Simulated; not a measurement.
# Al4Tb2Ge2Ni, BLYP: a self-consistent calculation at fixed positions

Program: an electronic-structure code (development build), plane waves with its own PAW datasets. The cell is disordered. It was generated, and needn't be a real material.

## Input

Lengths are in Å, energies in eV and positions fractional. Keys for the starting density, mixing and convergence are left out.

```yaml
crystal:
  lattice:
    - [6.675882, 0.304619, -1.036554]
    - [0.577189, 4.866578, -0.885835]
    - [-1.32599, 0.059157, 5.517807]
  atoms:
    - { symbol: Al, position: [0.657196, 0.079977, 0.747084] }
    - { symbol: Al, position: [0.29137, 0.271128, 0.730106] }
    - { symbol: Al, position: [0.213443, 0.398324, 0.307582] }
    - { symbol: Al, position: [0.427485, 0.575637, 0.12915] }
    - { symbol: Tb, position: [0.069875, 0.832287, 0.738446] }
    - { symbol: Tb, position: [0.784817, 0.587662, 0.989665] }
    - { symbol: Ge, position: [0.393181, 0.792477, 0.527478] }
    - { symbol: Ge, position: [0.042176, 0.009185, 0.2706] }
    - { symbol: Ni, position: [0.600228, 0.103219, 0.205912] }
kpoints:
  mp_grid: { grid: [3, 4, 4], shift: [0.0, 0.0, 0.0] }
magnetization:
  spin_polarized: false
scf:
  occupations: { method: fermi_dirac, width: 0.015 }
  lower_state_search: "off"
hamiltonian:
  pseudopotentials: { kind: paw }
  xc: blyp
basis:
  ecutwfc: 420
```

## Result

- Free energy: -36538.8339 eV per cell, -4059.8704 eV per atom (its zero depends on the PAW datasets)
- Energy extrapolated to zero smearing: -36538.8261 eV per cell
- Valence electrons: 96
- k-points at the start of the run: 26
- Spin: not polarised

Electrons near each atom are the smooth valence density's integral over a sphere (radii in Å: Al 1.40, Tb 1.40, Ge 1.40, Ni 1.38). The spheres may overlap, only waves up to 11 Å⁻¹ are summed, and the values aren't ionic charges.

| Atom | Electrons |
|---|---|
| Al 1 | 2.41 |
| Al 2 | 2.47 |
| Al 3 | 2.49 |
| Al 4 | 2.47 |
| Tb 5 | 17.08 |
| Tb 6 | 17.05 |
| Ge 7 | 13.46 |
| Ge 8 | 13.20 |
| Ni 9 | 17.39 |

Long-wave Fourier components of the smooth valence density, as its integral over the cell times exp(-iG·r), in electrons:

| h k l | d, Å | Re | Im |
|---|---|---|---|
| 1 0 0 | 6.208 | 4.17 | 4.56 |
| 0 0 1 | 5.206 | 5.83 | -8.34 |
| 1 0 -1 | 4.952 | -5.63 | 13.1 |
| 0 1 0 | 4.851 | 20.8 | 19.7 |
| 1 1 0 | 4.078 | 11.5 | 1.54 |
| 1 1 -1 | 3.936 | -20.0 | -0.36 |
| 0 1 -1 | 3.807 | 8.63 | 7.73 |
| 1 -1 0 | 3.610 | -6.48 | -19.6 |
| 1 0 1 | 3.432 | 15.2 | 33.4 |
| 0 1 1 | 3.337 | -33.3 | -19.1 |
| 2 0 -1 | 3.218 | -3.05 | -0.30 |
| 1 -1 -1 | 3.131 | -3.21 | -19.0 |
| 2 0 0 | 3.104 | 10.9 | -12.8 |
| 2 1 -1 | 2.988 | 30.8 | -24.4 |

A later search on this cell and these settings reached a state 2.9 meV per atom lower, so the state above isn't the ground state.
